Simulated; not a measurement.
# NbIr3, a composed functional: a self-consistent calculation at fixed positions

Program: an electronic-structure code (development build), plane waves with its own PAW datasets. The cell is a known structure type with other elements put in, at an estimated volume. It was generated, and needn't be a real material.

## Input

Lengths are in Å, energies in eV and positions fractional. Keys for the starting density, mixing and convergence are left out.

```yaml
crystal:
  lattice:
    - [3.95066488, 0.0, 0.0]
    - [0.0, 3.95066488, 0.0]
    - [0.0, 0.0, 3.95066488]
  atoms:
    - { symbol: Nb, position: [0.0, 0.0, 0.0], spin: 1.0 }
    - { symbol: Ir, position: [0.0, 0.5, 0.5], spin: -1.0 }
    - { symbol: Ir, position: [0.5, 0.0, 0.5], spin: 1.0 }
    - { symbol: Ir, position: [0.5, 0.5, 0.0], spin: -1.0 }
kpoints:
  mp_grid: { grid: [5, 5, 5], shift: [0, 0, 0] }
magnetization:
  spin_polarized: true
scf:
  occupations: { method: fermi_dirac, width: 0.0143 }
hamiltonian:
  pseudopotentials: { kind: paw }
  xc: { preset: r2scan0, exx: 0.168 }
basis:
  ecutwfc: 500
```

## Result

- Free energy: -40404.0059 eV per cell, -10101.0015 eV per atom (its zero depends on the PAW datasets)
- Energy extrapolated to zero smearing: -40404.0057 eV per cell
- Valence electrons: 64
- k-points at the start of the run: 18
- Spin: collinear
- Total spin moment of the cell: about 0.1 μB

Electrons near each atom are the smooth valence density's integral over a sphere (radii in Å: Nb 1.40, Ir 1.40). The spheres may overlap, only waves up to 11 Å⁻¹ are summed, and the values aren't ionic charges. The spin moments are the program's own, from other spheres that don't overlap.

| Atom | Electrons | Spin moment, μB |
|---|---|---|
| Nb 1 | 11.32 | -0.01 |
| Ir 2 | 16.13 | 0.02 |
| Ir 3 | 16.13 | 0.02 |
| Ir 4 | 16.13 | 0.02 |

Long-wave Fourier components of the smooth valence density, as its integral over the cell times exp(-iG·r), in electrons:

| h k l | d, Å | Re | Im |
|---|---|---|---|
| 0 0 1 | 3.951 | -3.73 | 0.00 |
| 0 1 0 | 3.951 | -3.74 | 0.00 |
| 1 0 0 | 3.951 | -3.73 | 0.00 |
| 0 1 1 | 2.793 | -3.12 | 0.00 |
| 0 1 -1 | 2.793 | -3.12 | 0.00 |
| 1 0 1 | 2.793 | -3.12 | 0.00 |
| 1 0 -1 | 2.793 | -3.12 | 0.00 |
| 1 1 0 | 2.793 | -3.12 | 0.00 |
| 1 -1 0 | 2.793 | -3.12 | 0.00 |
| 1 1 1 | 2.281 | 25.6 | 0.00 |
| 1 1 -1 | 2.281 | 25.6 | 0.00 |
| 1 -1 1 | 2.281 | 25.6 | 0.00 |
| 1 -1 -1 | 2.281 | 25.6 | 0.00 |
| 0 0 2 | 1.975 | 20.1 | 0.00 |

This state isn't known to be the ground state.
